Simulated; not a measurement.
# IrGa2Te4, r2SCAN with spin-orbit coupling: a self-consistent calculation at fixed positions

Program: an electronic-structure code (development build), plane waves with its own PAW datasets. The cell is a known structure type with other elements put in, at an estimated volume. It was generated, and needn't be a real material.

## Input

Lengths are in Å, energies in eV and positions fractional. Keys for the starting density, mixing and convergence are left out.

```yaml
crystal:
  lattice:
    - [0.0, 5.991792, 0.0]
    - [5.991792, 0.0, 0.0]
    - [2.995896, 2.995896, -5.806915]
  atoms:
    - { symbol: Ir, position: [0.0, 0.0, 0.0] }
    - { symbol: Ga, position: [0.75, 0.25, 0.5] }
    - { symbol: Ga, position: [0.5, 0.5, 0.0] }
    - { symbol: Te, position: [0.395, 0.405, 0.73] }
    - { symbol: Te, position: [0.595, 0.125, 0.27] }
    - { symbol: Te, position: [0.875, 0.865, 0.73] }
    - { symbol: Te, position: [0.135, 0.605, 0.27] }
kpoints:
  mp_grid: { grid: [4, 4, 3], shift: [0.5, 0.5, 0.0] }
magnetization:
  noncollinear: true
  spin_orbit: true
scf:
  occupations: { method: fermi_dirac, width: 0.1312 }
hamiltonian:
  pseudopotentials: { kind: paw_fr }
  xc: r2scan
basis:
  ecutwfc: 500
```

## Result

- Free energy: -47433.1212 eV per cell, -6776.1602 eV per atom (its zero depends on the PAW datasets)
- Energy extrapolated to zero smearing: -47432.9418 eV per cell
- Valence electrons: 107
- k-points at the start of the run: 24
- Spin: spinor wavefunctions, with every site's spin moment under 0.01 μB

Electrons near each atom are the smooth valence density's integral over a sphere (radii in Å: Ir 1.40, Ga 1.40, Te 1.40). The spheres may overlap, only waves up to 11 Å⁻¹ are summed, and the values aren't ionic charges.

| Atom | Electrons |
|---|---|
| Ir 1 | 15.71 |
| Ga 2 | 12.26 |
| Ga 3 | 12.28 |
| Te 4 | 14.20 |
| Te 5 | 14.20 |
| Te 6 | 14.20 |
| Te 7 | 14.20 |

Long-wave Fourier components of the smooth valence density, as its integral over the cell times exp(-iG·r), in electrons:

| h k l | d, Å | Re | Im |
|---|---|---|---|
| 0 0 1 | 5.807 | 7.81 | 0.00 |
| 0 1 0 | 5.325 | -0.34 | -9.99 |
| 0 1 1 | 5.325 | -0.34 | 9.99 |
| 1 0 0 | 5.325 | -0.34 | 9.99 |
| 1 0 1 | 5.325 | -0.34 | -9.98 |
| 1 1 1 | 4.237 | 13.1 | 0.00 |
| 1 -1 0 | 4.237 | 13.1 | 0.00 |
| 1 1 0 | 3.423 | 30.5 | 40.9 |
| 1 1 2 | 3.423 | 30.5 | -40.9 |
| 1 -1 1 | 3.423 | 30.5 | 40.9 |
| 1 -1 -1 | 3.423 | 30.5 | -40.9 |
| 0 1 2 | 3.252 | 4.38 | -10.0 |
| 0 1 -1 | 3.252 | 4.38 | 10.0 |
| 1 0 2 | 3.252 | 4.38 | 10.0 |

A later search on this cell and these settings reached a state 18 meV per atom lower, so the state above isn't the ground state.
